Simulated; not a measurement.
# CuCd2P2O8, r2SCAN: a self-consistent calculation at fixed positions

Program: an electronic-structure code (development build), plane waves with its own PAW datasets. The cell is a slab in vacuum. It was generated, and needn't be a real material.

## Input

Lengths are in Å, energies in eV and positions fractional. Keys for the starting density, mixing and convergence are left out.

```yaml
crystal:
  lattice:
    - [4.870529, 0.0, 0.0]
    - [2.00531, 5.338915, 0.0]
    - [0.0, 0.0, 18.006552]
  atoms:
    - { symbol: Cu, position: [0.008405, 0.024685, 0.035811] }
    - { symbol: Cd, position: [0.279257, 0.426921, 0.137451] }
    - { symbol: Cd, position: [0.701127, 0.982519, 0.273994] }
    - { symbol: P, position: [0.367662, 0.57834, 0.331839] }
    - { symbol: P, position: [0.642662, 0.769139, 0.105757] }
    - { symbol: O, position: [0.761889, 0.534019, 0.147643] }
    - { symbol: O, position: [0.183476, 0.834325, 0.279279] }
    - { symbol: O, position: [0.311033, 0.740337, 0.088401] }
    - { symbol: O, position: [0.654972, 0.618892, 0.333894] }
    - { symbol: O, position: [0.204091, 0.273829, 0.025164] }
    - { symbol: O, position: [0.774006, 0.799925, 0.038034] }
    - { symbol: O, position: [0.32469, 0.408554, 0.274281] }
    - { symbol: O, position: [0.558424, 0.052031, 0.156836] }
kpoints:
  mp_grid: { grid: [4, 4, 1], shift: [0.5, 0.5, 0.0] }
magnetization:
  spin_polarized: false
scf:
  occupations: { method: fermi_dirac }
  lower_state_search: "off"
hamiltonian:
  pseudopotentials: { kind: paw }
  xc: r2scan
basis:
  ecutwfc: 500
```

## Result

- Free energy: -29227.9877 eV per cell, -2248.3067 eV per atom (its zero depends on the PAW datasets)
- Energy extrapolated to zero smearing: -29227.8471 eV per cell
- Valence electrons: 117
- k-points at the start of the run: 8
- Spin: not polarised

Electrons near each atom are the smooth valence density's integral over a sphere (radii in Å: Cu 1.40, Cd 1.40, P 1.39, O 0.95). The spheres may overlap, only waves up to 11 Å⁻¹ are summed, and the values aren't ionic charges.

| Atom | Electrons |
|---|---|
| Cu 1 | 18.38 |
| Cd 2 | 18.73 |
| Cd 3 | 18.50 |
| P 4 | 8.03 |
| P 5 | 9.20 |
| O 6 | 5.94 |
| O 7 | 5.68 |
| O 8 | 5.78 |
| O 9 | 5.85 |
| O 10 | 5.40 |
| O 11 | 6.02 |
| O 12 | 5.89 |
| O 13 | 5.73 |

Long-wave Fourier components of the smooth valence density, as the integral over the cell of the density times exp(-iG·r), in electrons:

| h k l | d, Å | Re | Im |
|---|---|---|---|
| 0 0 1 | 18.007 | 48.3 | -77.9 |
| 0 0 2 | 9.003 | -10.3 | -33.2 |
| 0 0 3 | 6.002 | 17.5 | -12.4 |
| 0 1 0 | 5.339 | 10.3 | 6.74 |
| 0 1 1 | 5.119 | 14.5 | -5.66 |
| 0 1 -1 | 5.119 | 1.47 | -2.82 |
| 0 1 2 | 4.592 | 0.25 | 1.93 |
| 0 1 -2 | 4.592 | 12.8 | -10.0 |
| 1 0 0 | 4.559 | -2.66 | -4.14 |
| 0 0 4 | 4.502 | 5.89 | -37.3 |
| 1 0 1 | 4.420 | 14.3 | 2.02 |
| 1 0 -1 | 4.420 | 13.3 | -24.6 |
| 1 1 0 | 4.292 | -1.43 | 23.7 |
| 1 1 1 | 4.175 | 24.9 | 9.23 |

This state isn't known to be the ground state.
